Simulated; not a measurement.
# ThTi2O6, r2SCAN: a self-consistent calculation at fixed positions

Program: an electronic-structure code (development build), plane waves with its own PAW datasets. The cell matches entry 9006639 of the Crystallography Open Database, at 0.977 times its volume per atom.

## Input

Lengths are in Å, energies in eV and positions fractional. Keys for the starting density, mixing and convergence are left out.

```yaml
crystal:
  lattice:
    - [0.0, 3.793736, 0.0]
    - [4.869692, -1.896868, 0.0]
    - [-1.505953, 1.896868, -6.113553]
  atoms:
    - { symbol: Th, position: [0.0, 0.0, 0.0] }
    - { symbol: Ti, position: [0.8236, 0.2524, 0.6052] }
    - { symbol: Ti, position: [0.1764, 0.7476, 0.3948] }
    - { symbol: O, position: [0.98, 0.645, 0.685] }
    - { symbol: O, position: [0.02, 0.355, 0.315] }
    - { symbol: O, position: [0.66, 0.205, 0.885] }
    - { symbol: O, position: [0.34, 0.795, 0.115] }
    - { symbol: O, position: [0.283, 0.156, 0.59] }
    - { symbol: O, position: [0.717, 0.844, 0.41] }
kpoints:
  mp_grid: { grid: [5, 4, 3], shift: [0.0, 0.5, 0.5] }
magnetization:
  spin_polarized: false
scf:
  occupations: { method: fermi_dirac, width: 0.0391 }
  lower_state_search: "off"
hamiltonian:
  pseudopotentials: { kind: paw }
  xc: r2scan
basis:
  ecutwfc: 500
```

## Result

- Free energy: -21681.6619 eV per cell, -2409.0735 eV per atom (its zero depends on the PAW datasets)
- Energy extrapolated to zero smearing: -21681.6619 eV per cell
- Valence electrons: 72
- k-points at the start of the run: 30
- Spin: not polarised

Electrons near each atom are the smooth valence density's integral over a sphere (radii in Å: Th 1.40, Ti 1.40, O 0.95). The spheres may overlap, only waves up to 11 Å⁻¹ are summed, and the values aren't ionic charges.

| Atom | Electrons |
|---|---|
| Th 1 | 8.62 |
| Ti 2 | 12.18 |
| Ti 3 | 12.18 |
| O 4 | 5.83 |
| O 5 | 5.83 |
| O 6 | 5.82 |
| O 7 | 5.82 |
| O 8 | 5.81 |
| O 9 | 5.81 |

Long-wave Fourier components of the smooth valence density, as its integral over the cell times exp(-iG·r), in electrons:

| h k l | d, Å | Re | Im |
|---|---|---|---|
| 0 0 1 | 6.114 | -13.0 | 0.00 |
| 0 1 0 | 4.728 | 9.30 | 0.00 |
| 0 1 -1 | 4.266 | -8.09 | 0.00 |
| 1 0 0 | 3.467 | 14.4 | 0.00 |
| 1 -1 1 | 3.467 | 14.4 | 0.00 |
| 0 1 1 | 3.370 | 17.7 | 0.00 |
| 1 0 1 | 3.306 | -16.6 | 0.00 |
| 1 -1 0 | 3.306 | -16.6 | 0.00 |
| 0 0 2 | 3.057 | 6.28 | 0.00 |
| 0 1 -2 | 2.903 | 16.2 | 0.00 |
| 1 0 -1 | 2.790 | 1.91 | 0.00 |
| 1 -1 2 | 2.790 | 1.91 | 0.00 |
| 1 0 2 | 2.554 | -5.07 | 0.00 |
| 1 -1 -1 | 2.554 | -5.07 | 0.00 |

This state isn't known to be the ground state.
